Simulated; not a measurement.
# LaCuGa3, PBE: a self-consistent calculation at fixed positions

Program: an electronic-structure code (development build), plane waves with its own PAW datasets. The cell matches entry 4344611 of the Crystallography Open Database, at 0.981 times its volume per atom.

## Input

Lengths are in Å, energies in eV and positions fractional. Keys for the starting density, mixing and convergence are left out.

```yaml
crystal:
  lattice:
    - [0.0, 4.256132, 0.0]
    - [4.256132, 0.0, 0.0]
    - [2.128066, 2.128066, -5.19048]
  atoms:
    - { symbol: La, position: [0.1336, 0.1336, 0.7328] }
    - { symbol: Cu, position: [0.5204, 0.5204, 0.9592] }
    - { symbol: Ga, position: [0.8827, 0.3827, 0.2346] }
    - { symbol: Ga, position: [0.3827, 0.8827, 0.2346] }
    - { symbol: Ga, position: [0.7515, 0.7515, 0.497] }
kpoints:
  mp_grid: { grid: [5, 5, 4], shift: [0.5, 0.5, 0.0] }
magnetization:
  spin_polarized: false
scf:
  occupations: { method: fermi_dirac }
  lower_state_search: "off"
hamiltonian:
  pseudopotentials: { kind: paw }
  xc: pbe
basis:
  ecutwfc: 420
```

## Result

- Free energy: -24226.8796 eV per cell, -4845.3759 eV per atom (its zero depends on the PAW datasets)
- Energy extrapolated to zero smearing: -24226.8448 eV per cell
- Valence electrons: 69
- k-points at the start of the run: 33
- Spin: not polarised

Electrons near each atom are the smooth valence density's integral over a sphere (radii in Å: La 1.40, Cu 1.40, Ga 1.40). The spheres may overlap, only waves up to 11 Å⁻¹ are summed, and the values aren't ionic charges.

| Atom | Electrons |
|---|---|
| La 1 | 8.18 |
| Cu 2 | 18.75 |
| Ga 3 | 12.19 |
| Ga 4 | 12.19 |
| Ga 5 | 12.40 |

Long-wave Fourier components of the smooth valence density, as its integral over the cell times exp(-iG·r), in electrons:

| h k l | d, Å | Re | Im |
|---|---|---|---|
| 0 0 1 | 5.191 | 6.76 | -10.8 |
| 0 1 0 | 3.938 | -12.0 | 8.07 |
| 0 1 1 | 3.938 | -12.0 | -8.07 |
| 1 0 0 | 3.938 | -12.0 | 8.07 |
| 1 0 1 | 3.938 | -12.0 | -8.07 |
| 1 1 1 | 3.010 | 9.38 | 0.00 |
| 1 -1 0 | 3.010 | 9.38 | 0.00 |
| 0 1 2 | 2.685 | -15.6 | 5.23 |
| 0 1 -1 | 2.685 | -15.6 | -5.23 |
| 1 0 2 | 2.685 | -15.6 | 5.23 |
| 1 0 -1 | 2.685 | -15.6 | -5.23 |
| 1 1 0 | 2.604 | 2.79 | -22.9 |
| 1 1 2 | 2.604 | 2.79 | 22.9 |
| 1 -1 1 | 2.604 | 2.79 | 22.9 |

This state isn't known to be the ground state.
